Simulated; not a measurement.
# Cl8SbAg3, a composed functional: a self-consistent calculation at fixed positions

Program: an electronic-structure code (development build), plane waves with its own PAW datasets. The cell is a slab in vacuum. It was generated, and needn't be a real material.

## Input

Lengths are in Å, energies in eV and positions fractional. Keys for the starting density, mixing and convergence are left out.

```yaml
crystal:
  lattice:
    - [10.006579, 0.0, 0.0]
    - [0.369595, 7.266817, 0.0]
    - [0.0, 0.0, 15.216813]
  atoms:
    - { symbol: Cl, position: [0.682513, 0.980379, 0.274449] }
    - { symbol: Cl, position: [0.961588, 0.106226, 0.126331] }
    - { symbol: Cl, position: [0.359431, 0.507223, 0.08776] }
    - { symbol: Cl, position: [0.8098, 0.510433, 0.026144] }
    - { symbol: Cl, position: [0.037503, 0.474814, 0.201354] }
    - { symbol: Cl, position: [0.613516, 0.608154, 0.19762] }
    - { symbol: Sb, position: [0.589357, 0.501928, 0.059556] }
    - { symbol: Ag, position: [0.321877, 0.035796, 0.198494] }
    - { symbol: Ag, position: [0.28789, 0.172624, 0.033666] }
    - { symbol: Ag, position: [0.889958, 0.848205, 0.080152] }
    - { symbol: Cl, position: [0.613094, 0.226651, 0.089605] }
    - { symbol: Cl, position: [0.554214, 0.812056, 0.01198] }
kpoints:
  mp_grid: { grid: [2, 3, 1], shift: [0.0, 0.5, 0.0] }
magnetization:
  spin_polarized: false
scf:
  occupations: { method: cold, width: 0.0321 }
  lower_state_search: "off"
hamiltonian:
  pseudopotentials: { kind: paw }
  xc: { exchange: { rpbe: 0.47, slater: 0.53 }, correlation: pbe }
basis:
  ecutwfc: 420
```

## Result

- Free energy: -37285.1824 eV per cell, -3107.0985 eV per atom (its zero depends on the PAW datasets)
- Energy extrapolated to zero smearing: -37285.1835 eV per cell
- Valence electrons: 128
- k-points at the start of the run: 4
- Spin: not polarised

Electrons near each atom are the smooth valence density's integral over a sphere (radii in Å: Cl 1.28, Sb 1.40, Ag 1.40). The spheres may overlap, only waves up to 11 Å⁻¹ are summed, and the values aren't ionic charges.

| Atom | Electrons |
|---|---|
| Cl 1 | 5.99 |
| Cl 2 | 6.21 |
| Cl 3 | 6.20 |
| Cl 4 | 6.24 |
| Cl 5 | 5.98 |
| Cl 6 | 6.24 |
| Sb 7 | 13.74 |
| Ag 8 | 17.70 |
| Ag 9 | 17.76 |
| Ag 10 | 18.01 |
| Cl 11 | 6.39 |
| Cl 12 | 6.18 |

Long-wave Fourier components of the smooth valence density, as its integral over the cell times exp(-iG·r), in electrons:

| h k l | d, Å | Re | Im |
|---|---|---|---|
| 0 0 1 | 15.217 | 86.8 | -69.5 |
| 1 0 0 | 9.994 | -17.6 | 3.27 |
| 1 0 1 | 8.353 | -11.7 | 10.3 |
| 1 0 -1 | 8.353 | -11.0 | -4.21 |
| 0 0 2 | 7.608 | 22.4 | -68.0 |
| 0 1 0 | 7.267 | 13.0 | -4.71 |
| 0 1 1 | 6.558 | -0.98 | -17.4 |
| 0 1 -1 | 6.558 | 2.87 | 9.02 |
| 1 0 2 | 6.054 | -4.40 | 10.0 |
| 1 0 -2 | 6.054 | -5.07 | 4.59 |
| 1 1 0 | 6.025 | -19.6 | -10.2 |
| 1 -1 0 | 5.740 | 34.6 | -24.3 |
| 1 1 1 | 5.602 | -13.6 | 5.23 |
| 1 1 -1 | 5.602 | -2.63 | -16.6 |

This state isn't known to be the ground state.
